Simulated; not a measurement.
# Te4CdAl2, a composed functional: a self-consistent calculation at fixed positions

Program: an electronic-structure code (development build), plane waves with its own PAW datasets. The cell is strained, with displaced atoms. It was generated, and needn't be a real material.

## Input

Lengths are in Å, energies in eV and positions fractional. Keys for the starting density, mixing and convergence are left out.

```yaml
crystal:
  lattice:
    - [0.002174, 5.96097, -0.0943]
    - [5.989362, 0.002174, 0.003613]
    - [2.992098, 3.077346, -6.181535]
  atoms:
    - { symbol: Te, position: [0.399736, 0.381843, 0.741276] }
    - { symbol: Te, position: [0.613079, 0.117631, 0.261374] }
    - { symbol: Te, position: [0.869169, 0.900821, 0.713343] }
    - { symbol: Te, position: [0.142653, 0.603288, 0.230228] }
    - { symbol: Cd, position: [0.996471, 0.020742, 0.003639] }
    - { symbol: Al, position: [0.73045, 0.230534, 0.526324] }
    - { symbol: Al, position: [0.502741, 0.497595, 0.012323] }
kpoints:
  mp_grid: { grid: [4, 4, 3], shift: [0.5, 0.5, 0.0] }
magnetization:
  spin_polarized: false
scf:
  occupations: { method: gaussian, width: 0.0944 }
  lower_state_search: "off"
hamiltonian:
  pseudopotentials: { kind: paw }
  xc:
    exchange: { pbe: { weight: 1.0, kappa: 1.196, mu: 0.1988 } }
    correlation: pbe
basis:
  ecutwfc: 420
```

## Result

- Free energy: -37181.0537 eV per cell, -5311.5791 eV per atom (its zero depends on the PAW datasets)
- Energy extrapolated to zero smearing: -37181.0537 eV per cell
- Valence electrons: 90
- k-points at the start of the run: 24
- Spin: not polarised

Electrons near each atom are the smooth valence density's integral over a sphere (radii in Å: Te 1.40, Cd 1.40, Al 1.40). The spheres may overlap, only waves up to 11 Å⁻¹ are summed, and the values aren't ionic charges.

| Atom | Electrons |
|---|---|
| Te 1 | 14.33 |
| Te 2 | 14.27 |
| Te 3 | 14.32 |
| Te 4 | 14.31 |
| Cd 5 | 18.89 |
| Al 6 | 2.42 |
| Al 7 | 2.23 |

Long-wave Fourier components of the smooth valence density, as the integral over the cell of the density times exp(-iG·r), in electrons:

| h k l | d, Å | Re | Im |
|---|---|---|---|
| 0 0 1 | 6.134 | 14.7 | -0.48 |
| 1 0 1 | 5.427 | 12.5 | -5.37 |
| 0 1 0 | 5.385 | 15.9 | -6.08 |
| 0 1 1 | 5.380 | 12.0 | 0.94 |
| 1 0 0 | 5.295 | 11.9 | 2.19 |
| 1 1 1 | 4.226 | 15.8 | 0.54 |
| 1 -1 0 | 4.223 | 15.8 | 6.05 |
| 1 -1 1 | 3.516 | 14.2 | 43.4 |
| 1 1 2 | 3.515 | 21.4 | -44.1 |
| 1 1 0 | 3.446 | 18.0 | 40.4 |
| 1 -1 -1 | 3.441 | 11.0 | -38.5 |
| 1 0 2 | 3.422 | 17.3 | -4.16 |
| 0 1 -1 | 3.379 | 10.0 | -1.94 |
| 0 1 2 | 3.375 | 18.3 | -0.39 |

This state isn't known to be the ground state.
